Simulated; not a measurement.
# Y2Tm2, PBE +U: a self-consistent calculation at fixed positions

Program: an electronic-structure code (development build), plane waves with its own PAW datasets. The cell is a known structure type with other elements put in, at an estimated volume. It was generated, and needn't be a real material.

## Input

Lengths are in Å, energies in eV and positions fractional. Keys for the starting density, mixing and convergence are left out.

```yaml
crystal:
  lattice:
    - [0.0, 3.19539784, 3.19539784]
    - [3.19539784, 0.0, 3.19539784]
    - [6.39079569, 6.39079569, 0.0]
  atoms:
    - { symbol: "Y", position: [0.0, 0.0, 0.0] }
    - { symbol: "Y", position: [0.0, 0.0, 0.5] }
    - { symbol: Tm, position: [0.5, 0.5, 0.25] }
    - { symbol: Tm, position: [0.5, 0.5, 0.75] }
kpoints:
  mp_grid: { grid: [5, 5, 3], shift: [0.0, 0.0, 0.0] }
magnetization:
  spin_polarized: true
scf:
  occupations: { method: fermi_dirac }
hamiltonian:
  pseudopotentials: { kind: paw }
  xc: pbe
  hubbard:
    projectors: all-electron-ortho-atomic
    sites: [{ species: Tm, l: f, u_eff: 2.55 }]
basis:
  ecutwfc: 420
```

## Result

- Free energy: -33517.2306 eV per cell, -8379.3077 eV per atom (its zero depends on the PAW datasets)
- Energy extrapolated to zero smearing: -33517.1206 eV per cell
- Valence electrons: 68
- k-points at the start of the run: 24
- Spin: collinear
- Total spin moment of the cell: about 2.0 μB

Electrons near each atom are the smooth valence density's integral over a sphere (radii in Å: Y 1.40, Tm 1.40). The spheres may overlap, only waves up to 11 Å⁻¹ are summed, and the values aren't ionic charges. The spin moments are the program's own, from other spheres that don't overlap.

| Atom | Electrons | Spin moment, μB |
|---|---|---|
| Y 1 | 8.96 | -0.05 |
| Y 2 | 8.96 | -0.05 |
| Tm 3 | 20.96 | 1.07 |
| Tm 4 | 20.96 | 1.07 |

Long-wave Fourier components of the smooth valence density, as its integral over the cell times exp(-iG·r), in electrons:

| h k l | d, Å | Re | Im |
|---|---|---|---|
| 0 0 2 | 3.690 | -22.2 | 0.00 |
| 0 1 0 | 3.690 | -22.2 | 0.00 |
| 1 0 0 | 3.690 | -22.2 | 0.00 |
| 1 1 2 | 3.690 | -22.2 | 0.00 |
| 0 1 2 | 3.195 | 43.5 | 0.00 |
| 1 1 0 | 3.195 | 43.5 | 0.00 |
| 1 0 2 | 3.195 | 43.5 | 0.00 |
| 0 1 -2 | 2.260 | 33.4 | 0.00 |
| 1 0 -2 | 2.260 | 33.4 | 0.00 |
| 1 1 4 | 2.260 | 33.4 | 0.00 |
| 1 -1 0 | 2.260 | 33.4 | 0.00 |
| 1 2 2 | 2.260 | 33.5 | 0.00 |
| 2 1 2 | 2.260 | 33.5 | 0.00 |
| 1 1 -2 | 1.927 | -17.3 | 0.00 |

This state isn't known to be the ground state. An open f shell has many self-consistent states, and a run often ends in a higher one.
